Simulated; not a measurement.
# Se4Al2O, PBE with spin-orbit coupling: a self-consistent calculation at fixed positions

Program: an electronic-structure code (development build), plane waves with its own PAW datasets. The cell is a known structure type with other elements put in, at an estimated volume. It was generated, and needn't be a real material.

## Input

Lengths are in Å, energies in eV and positions fractional. Keys for the starting density, mixing and convergence are left out.

```yaml
crystal:
  lattice:
    - [0.0, 5.53141, 0.0]
    - [5.53141, 0.0, 0.0]
    - [2.765705, 2.765705, -5.139678]
  atoms:
    - { symbol: Se, position: [0.405, 0.405, 0.73] }
    - { symbol: Se, position: [0.595, 0.135, 0.27] }
    - { symbol: Se, position: [0.865, 0.865, 0.73] }
    - { symbol: Se, position: [0.135, 0.595, 0.27] }
    - { symbol: Al, position: [0.75, 0.25, 0.5] }
    - { symbol: Al, position: [0.5, 0.5, 0.0] }
    - { symbol: O, position: [0.0, 0.0, 0.0] }
kpoints:
  mp_grid: { grid: [4, 4, 4], shift: [0.0, 0.0, 0.0] }
magnetization:
  noncollinear: true
  spin_orbit: true
scf:
  occupations: { method: fermi_dirac }
hamiltonian:
  pseudopotentials: { kind: paw_fr }
  xc: pbe
basis:
  ecutwfc: 420
```

## Result

- Free energy: -23518.0303 eV per cell, -3359.7186 eV per atom (its zero depends on the PAW datasets)
- Energy extrapolated to zero smearing: -23517.9730 eV per cell
- Valence electrons: 76
- k-points at the start of the run: 14
- Spin: spinor wavefunctions, with every site's spin moment under 0.01 μB

Electrons near each atom are the smooth valence density's integral over a sphere (radii in Å: Se 1.40, Al 1.40, O 0.95). The spheres may overlap, only waves up to 11 Å⁻¹ are summed, and the values aren't ionic charges.

| Atom | Electrons |
|---|---|
| Se 1 | 15.08 |
| Se 2 | 15.08 |
| Se 3 | 15.08 |
| Se 4 | 15.08 |
| Al 5 | 2.67 |
| Al 6 | 2.72 |
| O 7 | 5.25 |

Long-wave Fourier components of the smooth valence density, as its integral over the cell times exp(-iG·r), in electrons:

| h k l | d, Å | Re | Im |
|---|---|---|---|
| 0 0 1 | 5.140 | -1.50 | 0.00 |
| 0 1 0 | 4.871 | -0.71 | -1.49 |
| 1 0 0 | 4.871 | -0.71 | 1.49 |
| 0 1 1 | 4.871 | -0.71 | 1.49 |
| 1 0 1 | 4.871 | -0.71 | -1.49 |
| 1 1 1 | 3.911 | 5.73 | 0.00 |
| 1 -1 0 | 3.911 | 5.73 | 0.00 |
| 1 1 0 | 3.112 | 5.52 | 43.5 |
| 1 -1 1 | 3.112 | 5.52 | 43.5 |
| 1 -1 -1 | 3.112 | 5.52 | -43.5 |
| 1 1 2 | 3.112 | 5.52 | -43.5 |
| 0 1 2 | 2.913 | 8.29 | -0.33 |
| 0 1 -1 | 2.913 | 8.29 | 0.33 |
| 1 0 2 | 2.913 | 8.29 | 0.33 |

This state isn't known to be the ground state.
